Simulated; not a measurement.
# Cu2As2O7, a composed functional: a self-consistent calculation at fixed positions

Program: an electronic-structure code (development build), plane waves with its own PAW datasets. The cell is a slab in vacuum. It was generated, and needn't be a real material.

## Input

Lengths are in Å, energies in eV and positions fractional. Keys for the starting density, mixing and convergence are left out.

```yaml
crystal:
  lattice:
    - [4.850017, 0.0, 0.0]
    - [-1.429666, 5.359619, 0.0]
    - [0.0, 0.0, 21.60222018]
  atoms:
    - { symbol: Cu, position: [0.677755, 0.439533, 0.51510468], spin: 1.0 }
    - { symbol: Cu, position: [0.784798, 0.906579, 0.60652193], spin: -1.0 }
    - { symbol: As, position: [0.248554, 0.924656, 0.49174421] }
    - { symbol: As, position: [0.93483, 0.188465, 0.39347808] }
    - { symbol: O, position: [0.069878, 0.069181, 0.44515442] }
    - { symbol: O, position: [0.985121, 0.754418, 0.53904714] }
    - { symbol: O, position: [0.5447, 0.602213, 0.59014672] }
    - { symbol: O, position: [0.478934, 0.064843, 0.53944729] }
    - { symbol: O, position: [0.764543, 0.405966, 0.42864136] }
    - { symbol: O, position: [0.977185, 0.244426, 0.58734188] }
    - { symbol: O, position: [0.405613, 0.684916, 0.45730151] }
kpoints:
  mp_grid: { grid: [4, 4, 1], shift: [0.5, 0.5, 0.0] }
magnetization:
  spin_polarized: true
scf:
  occupations: { method: fermi_dirac }
hamiltonian:
  pseudopotentials: { kind: paw }
  xc:
    exchange: { pbe: { weight: 1.0, kappa: 1.28, mu: 0.2302 } }
    correlation: pbesol
efield:
  axis: 3
  dipole_correction: true
basis:
  ecutwfc: 420
```

## Result

- Free energy: -27004.8492 eV per cell, -2454.9863 eV per atom (its zero depends on the PAW datasets)
- Energy extrapolated to zero smearing: -27004.7850 eV per cell
- Valence electrons: 110
- k-points at the start of the run: 8
- Spin: collinear
- Total spin moment of the cell: about -4.0 μB

Electrons near each atom are the smooth valence density's integral over a sphere (radii in Å: Cu 1.40, As 1.40, O 0.95). The spheres may overlap, only waves up to 11 Å⁻¹ are summed, and the values aren't ionic charges. The spin moments are the program's own, from other spheres that don't overlap.

| Atom | Electrons | Spin moment, μB |
|---|---|---|
| Cu 1 | 18.53 | -0.62 |
| Cu 2 | 18.78 | -0.61 |
| As 3 | 16.83 | 0.00 |
| As 4 | 15.49 | 0.00 |
| O 5 | 6.17 | 0.00 |
| O 6 | 5.75 | -0.23 |
| O 7 | 5.43 | -0.81 |
| O 8 | 5.87 | -0.09 |
| O 9 | 5.62 | -0.05 |
| O 10 | 5.31 | -0.96 |
| O 11 | 5.53 | -0.11 |

Long-wave Fourier components of the smooth valence density, as its integral over the cell times exp(-iG·r), in electrons:

| h k l | d, Å | Re | Im |
|---|---|---|---|
| 0 0 1 | 21.602 | -98.5 | 6.62 |
| 0 0 2 | 10.801 | 68.8 | -10.9 |
| 0 0 3 | 7.201 | -32.8 | 11.3 |
| 0 0 4 | 5.401 | 3.37 | -8.03 |
| 0 1 0 | 5.360 | 13.3 | -1.96 |
| 0 1 1 | 5.202 | -22.5 | 4.58 |
| 0 1 -1 | 5.202 | 2.59 | -2.69 |
| 0 1 2 | 4.801 | 20.7 | -3.63 |
| 0 1 -2 | 4.801 | -17.5 | 6.77 |
| 1 0 0 | 4.686 | 8.52 | 26.0 |
| 1 0 1 | 4.580 | -14.5 | -26.7 |
| 1 0 -1 | 4.580 | 4.16 | -14.7 |
| 0 0 5 | 4.320 | 10.9 | 2.76 |
| 0 1 3 | 4.299 | -9.12 | -0.77 |

This state isn't known to be the ground state.
